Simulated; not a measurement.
# Sn4Ca8, a composed functional: a self-consistent calculation at fixed positions

Program: an electronic-structure code (development build), plane waves with its own PAW datasets. The cell is a known structure type with other elements put in, then strained and with its atoms displaced. It was generated, and needn't be a real material.

## Input

Lengths are in Å, energies in eV and positions fractional. Keys for the starting density, mixing and convergence are left out.

```yaml
crystal:
  lattice:
    - [8.275544, -0.068242, -0.008678]
    - [-0.041881, 5.00221, -0.022649]
    - [-0.00998, -0.042444, 9.338362]
  atoms:
    - { symbol: Sn, position: [0.258688, 0.269168, 0.390505] }
    - { symbol: Sn, position: [0.233343, 0.753528, 0.888044] }
    - { symbol: Sn, position: [0.763657, 0.235005, 0.118414] }
    - { symbol: Sn, position: [0.734453, 0.746401, 0.615674] }
    - { symbol: Ca, position: [0.154112, 0.231955, 0.068273] }
    - { symbol: Ca, position: [0.350452, 0.757028, 0.572793] }
    - { symbol: Ca, position: [0.648638, 0.247139, 0.427256] }
    - { symbol: Ca, position: [0.853292, 0.728018, 0.923987] }
    - { symbol: Ca, position: [0.009217, 0.269674, 0.681544] }
    - { symbol: Ca, position: [0.485368, 0.761639, 0.184153] }
    - { symbol: Ca, position: [0.51966, 0.250508, 0.819541] }
    - { symbol: Ca, position: [0.980742, 0.759318, 0.318508] }
kpoints:
  mp_grid: { grid: [2, 4, 2], shift: [0.5, 0.0, 0.0] }
magnetization:
  spin_polarized: false
scf:
  occupations: { method: fermi_dirac }
  lower_state_search: "off"
hamiltonian:
  pseudopotentials: { kind: paw }
  xc: { exchange: { rpbe: 0.81, rpw86: 0.19 }, correlation: lda }
basis:
  ecutwfc: 420
```

## Result

- Free energy: -39159.0059 eV per cell, -3263.2505 eV per atom (its zero depends on the PAW datasets)
- Energy extrapolated to zero smearing: -39158.9984 eV per cell
- Valence electrons: 136
- k-points at the start of the run: 8
- Spin: not polarised

Electrons near each atom are the smooth valence density's integral over a sphere (radii in Å: Sn 1.40, Ca 1.40). The spheres may overlap, only waves up to 11 Å⁻¹ are summed, and the values aren't ionic charges.

| Atom | Electrons |
|---|---|
| Sn 1 | 12.41 |
| Sn 2 | 12.42 |
| Sn 3 | 12.41 |
| Sn 4 | 12.42 |
| Ca 5 | 8.49 |
| Ca 6 | 8.49 |
| Ca 7 | 8.49 |
| Ca 8 | 8.49 |
| Ca 9 | 8.37 |
| Ca 10 | 8.36 |
| Ca 11 | 8.36 |
| Ca 12 | 8.36 |

Long-wave Fourier components of the smooth valence density, as its integral over the cell times exp(-iG·r), in electrons:

| h k l | d, Å | Re | Im |
|---|---|---|---|
| 0 0 1 | 9.338 | -0.34 | 0.30 |
| 1 0 0 | 8.275 | 0.40 | 0.54 |
| 1 0 -1 | 6.200 | 7.12 | -0.65 |
| 1 0 1 | 6.186 | 7.16 | -0.12 |
| 0 1 0 | 5.002 | 0.03 | 0.13 |
| 0 0 2 | 4.669 | 5.02 | 0.43 |
| 0 1 -1 | 4.426 | 16.9 | 2.49 |
| 0 1 1 | 4.392 | -12.8 | -2.09 |
| 1 -1 0 | 4.312 | -1.44 | 0.22 |
| 1 1 0 | 4.249 | -0.87 | 0.30 |
| 2 0 0 | 4.137 | -22.5 | -0.67 |
| 1 0 -2 | 4.070 | -21.1 | -3.44 |
| 1 0 2 | 4.062 | 21.2 | -1.75 |
| 1 -1 1 | 3.925 | -9.67 | -3.15 |

This state isn't known to be the ground state.
